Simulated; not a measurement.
# Mo2VO8Na, r2SCAN: a self-consistent calculation at fixed positions

Program: an electronic-structure code (development build), plane waves with its own PAW datasets. The cell is disordered. It was generated, and needn't be a real material.

## Input

Lengths are in Å, energies in eV and positions fractional. Keys for the starting density, mixing and convergence are left out.

```yaml
crystal:
  lattice:
    - [5.151167, 1.39013, 0.075501]
    - [-4.1405, 5.79837, -0.473551]
    - [-0.178021, -0.668832, 5.902917]
  atoms:
    - { symbol: Mo, position: [0.328257, 0.730208, 0.851278] }
    - { symbol: Mo, position: [0.675106, 0.072188, 0.296257] }
    - { symbol: V, position: [0.672685, 0.433995, 0.707868] }
    - { symbol: O, position: [0.811236, 0.111314, 0.873794] }
    - { symbol: O, position: [0.677254, 0.802225, 0.557981] }
    - { symbol: Na, position: [0.043292, 0.701339, 0.328727] }
    - { symbol: O, position: [0.522863, 0.537573, 0.125505] }
    - { symbol: O, position: [0.101833, 0.3835, 0.507456] }
    - { symbol: O, position: [0.425687, 0.130134, 0.928443] }
    - { symbol: O, position: [0.168854, 0.319894, 0.822272] }
    - { symbol: O, position: [0.053107, 0.976813, 0.016195] }
    - { symbol: O, position: [0.169954, 0.120181, 0.502294] }
kpoints:
  mp_grid: { grid: [4, 3, 3], shift: [0.5, 0.0, 0.0] }
magnetization:
  spin_polarized: false
scf:
  occupations: { method: gaussian, width: 0.2523 }
  lower_state_search: "off"
hamiltonian:
  pseudopotentials: { kind: paw }
  xc: r2scan
basis:
  ecutwfc: 500
```

## Result

- Free energy: -18850.6370 eV per cell, -1570.8864 eV per atom (its zero depends on the PAW datasets)
- Energy extrapolated to zero smearing: -18850.3786 eV per cell
- Valence electrons: 98
- k-points at the start of the run: 18
- Spin: not polarised

Electrons near each atom are the smooth valence density's integral over a sphere (radii in Å: Mo 1.40, V 1.40, O 0.95, Na 1.40). The spheres may overlap, only waves up to 11 Å⁻¹ are summed, and the values aren't ionic charges.

| Atom | Electrons |
|---|---|
| Mo 1 | 11.80 |
| Mo 2 | 11.72 |
| V 3 | 11.21 |
| O 4 | 5.20 |
| O 5 | 5.32 |
| Na 6 | 8.16 |
| O 7 | 5.26 |
| O 8 | 5.28 |
| O 9 | 5.24 |
| O 10 | 5.18 |
| O 11 | 5.23 |
| O 12 | 5.24 |

Long-wave Fourier components of the smooth valence density, as its integral over the cell times exp(-iG·r), in electrons:

| h k l | d, Å | Re | Im |
|---|---|---|---|
| 0 1 0 | 6.598 | 3.96 | -3.12 |
| 0 0 1 | 5.855 | 1.34 | 10.9 |
| 1 0 0 | 4.975 | -3.39 | 1.12 |
| 1 -1 0 | 4.910 | -2.45 | 5.46 |
| 0 1 -1 | 4.792 | -0.17 | 12.4 |
| 0 1 1 | 4.058 | 10.6 | -9.02 |
| 1 0 -1 | 3.994 | -13.8 | -1.58 |
| 1 -1 1 | 3.808 | -2.29 | 2.24 |
| 1 -1 -1 | 3.717 | 0.62 | -4.04 |
| 1 0 1 | 3.617 | -3.47 | -12.4 |
| 1 1 0 | 3.425 | 7.91 | 2.14 |
| 1 -2 0 | 3.361 | -4.49 | 12.1 |
| 0 2 0 | 3.299 | 0.51 | -9.57 |
| 1 1 -1 | 3.179 | -0.92 | -4.23 |

This state isn't known to be the ground state.
